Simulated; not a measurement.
# I4Cu2Hg, PBE: a self-consistent calculation at fixed positions

Program: an electronic-structure code (development build), plane waves with its own PAW datasets. The cell is a crystal's, with a point defect. It was generated, and needn't be a real material.

## Input

Lengths are in Å, energies in eV and positions fractional. Keys for the starting density, mixing and convergence are left out.

```yaml
crystal:
  lattice:
    - [6.156121, 0.000703, -0.000257]
    - [0.000703, 6.157478, 0.000505]
    - [-0.000259, 0.00051, 6.21381]
  atoms:
    - { symbol: I, position: [0.002525, 0.959752, 0.963921] }
    - { symbol: Cu, position: [0.966048, 0.494804, 0.501214] }
    - { symbol: Cu, position: [0.433825, 0.014891, 0.451327] }
    - { symbol: I, position: [0.227063, 0.226838, 0.298837] }
    - { symbol: I, position: [0.272082, 0.722624, 0.701129] }
    - { symbol: I, position: [0.746773, 0.753642, 0.304531] }
    - { symbol: Hg, position: [0.743552, 0.253217, 0.701977] }
kpoints:
  mp_grid: { grid: [3, 3, 3], shift: [0.0, 0.0, 0.5] }
magnetization:
  spin_polarized: false
scf:
  occupations: { method: fermi_dirac }
  lower_state_search: "off"
hamiltonian:
  pseudopotentials: { kind: paw }
  xc: pbe
basis:
  ecutwfc: 420
```

## Result

- Free energy: -57112.1426 eV per cell, -8158.8775 eV per atom (its zero depends on the PAW datasets)
- Energy extrapolated to zero smearing: -57112.0927 eV per cell
- Valence electrons: 126
- k-points at the start of the run: 14
- Spin: not polarised

Electrons near each atom are the smooth valence density's integral over a sphere (radii in Å: I 1.40, Cu 1.40, Hg 1.40). The spheres may overlap, only waves up to 11 Å⁻¹ are summed, and the values aren't ionic charges.

| Atom | Electrons |
|---|---|
| I 1 | 15.14 |
| Cu 2 | 18.67 |
| Cu 3 | 19.02 |
| I 4 | 15.48 |
| I 5 | 15.14 |
| I 6 | 15.17 |
| Hg 7 | 18.60 |

Long-wave Fourier components of the smooth valence density, as the integral over the cell of the density times exp(-iG·r), in electrons:

| h k l | d, Å | Re | Im |
|---|---|---|---|
| 0 0 1 | 6.214 | -39.4 | 1.08 |
| 0 1 0 | 6.157 | 13.7 | -1.56 |
| 1 0 0 | 6.156 | 14.9 | -0.41 |
| 0 1 1 | 4.374 | 14.8 | -1.16 |
| 1 0 -1 | 4.373 | 16.0 | -2.46 |
| 0 1 -1 | 4.373 | 11.4 | 12.4 |
| 1 0 1 | 4.373 | 6.17 | 5.14 |
| 1 1 0 | 4.354 | -15.9 | -9.19 |
| 1 -1 0 | 4.353 | -20.2 | -11.0 |
| 1 1 1 | 3.566 | 33.8 | 64.6 |
| 1 1 -1 | 3.566 | 45.3 | -40.7 |
| 1 -1 -1 | 3.566 | 43.0 | 45.5 |
| 1 -1 1 | 3.565 | 35.6 | -33.1 |
| 0 0 2 | 3.107 | 0.67 | 12.2 |

This state isn't known to be the ground state.
